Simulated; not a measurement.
# MnO2H2, a composed functional: a self-consistent calculation at fixed positions

Program: an electronic-structure code (development build), plane waves with its own PAW datasets. The cell is strained, with displaced atoms. It was generated, and needn't be a real material.

## Input

Lengths are in Å, energies in eV and positions fractional. Keys for the starting density, mixing and convergence are left out.

```yaml
crystal:
  lattice:
    - [1.613876, 2.75301, -0.006023]
    - [-1.583025, 2.735198, -0.022567]
    - [0.022806, -0.022754, 4.368407]
  atoms:
    - { symbol: Mn, position: [0.999542, 0.01544, 0.013663], spin: 4.5 }
    - { symbol: O, position: [0.363812, 0.317615, 0.230939], spin: 0.0 }
    - { symbol: O, position: [0.665989, 0.65365, 0.765105], spin: 0.0 }
    - { symbol: H, position: [0.297856, 0.337605, 0.434172], spin: 0.0 }
    - { symbol: H, position: [0.682965, 0.671535, 0.535649], spin: 0.0 }
kpoints:
  mp_grid: { grid: [4, 4, 3], shift: [0, 0, 0] }
magnetization:
  spin_polarized: true
scf:
  occupations: { method: fermi_dirac, width: 0.0153 }
hamiltonian:
  pseudopotentials: { kind: paw }
  xc: { preset: r2scan0, exx: 0.159 }
basis:
  ecutwfc: 500
```

## Result

The hybrid ran on the mesh above. Its free energy and density were then corrected to a 6×7×4 mesh, by adding the change that an r2SCAN run showed between the two meshes.

- Free energy: -5073.3584 eV per cell, -1014.6717 eV per atom (its zero depends on the PAW datasets)
- Valence electrons: 29
- k-points at the start of the run: 26
- Spin: collinear
- Total spin moment of the cell: about 5.0 μB

Electrons near each atom are the smooth valence density's integral over a sphere (radii in Å: Mn 1.40, O 0.95, H 0.66). The spheres may overlap, only waves up to 11 Å⁻¹ are summed, and the values aren't ionic charges. The spin moments are the program's own, from other spheres that don't overlap.

| Atom | Electrons | Spin moment, μB |
|---|---|---|
| Mn 1 | 14.52 | 4.10 |
| O 2 | 6.04 | 0.04 |
| O 3 | 5.91 | 0.05 |
| H 4 | 1.24 | 0.00 |
| H 5 | 0.96 | 0.01 |

Long-wave Fourier components of the smooth valence density, as its integral over the cell times exp(-iG·r), in electrons:

| h k l | d, Å | Re | Im |
|---|---|---|---|
| 0 0 1 | 4.368 | 12.1 | -1.13 |
| 1 0 0 | 2.776 | 4.56 | 0.45 |
| 0 1 0 | 2.749 | 5.13 | -1.35 |
| 1 1 0 | 2.744 | 5.60 | -0.90 |
| 1 0 1 | 2.347 | 2.35 | -0.20 |
| 0 1 -1 | 2.341 | 15.5 | 0.30 |
| 1 0 -1 | 2.339 | 14.8 | 0.15 |
| 1 1 -1 | 2.335 | 1.99 | 0.00 |
| 1 1 1 | 2.313 | 15.5 | -1.42 |
| 0 1 1 | 2.312 | 2.00 | -2.25 |
| 0 0 2 | 2.184 | 1.90 | -1.49 |
| 0 1 -2 | 1.722 | 9.20 | 0.85 |
| 1 0 2 | 1.720 | 8.51 | -1.17 |
| 1 1 -2 | 1.718 | 7.54 | 0.46 |

This state isn't known to be the ground state.
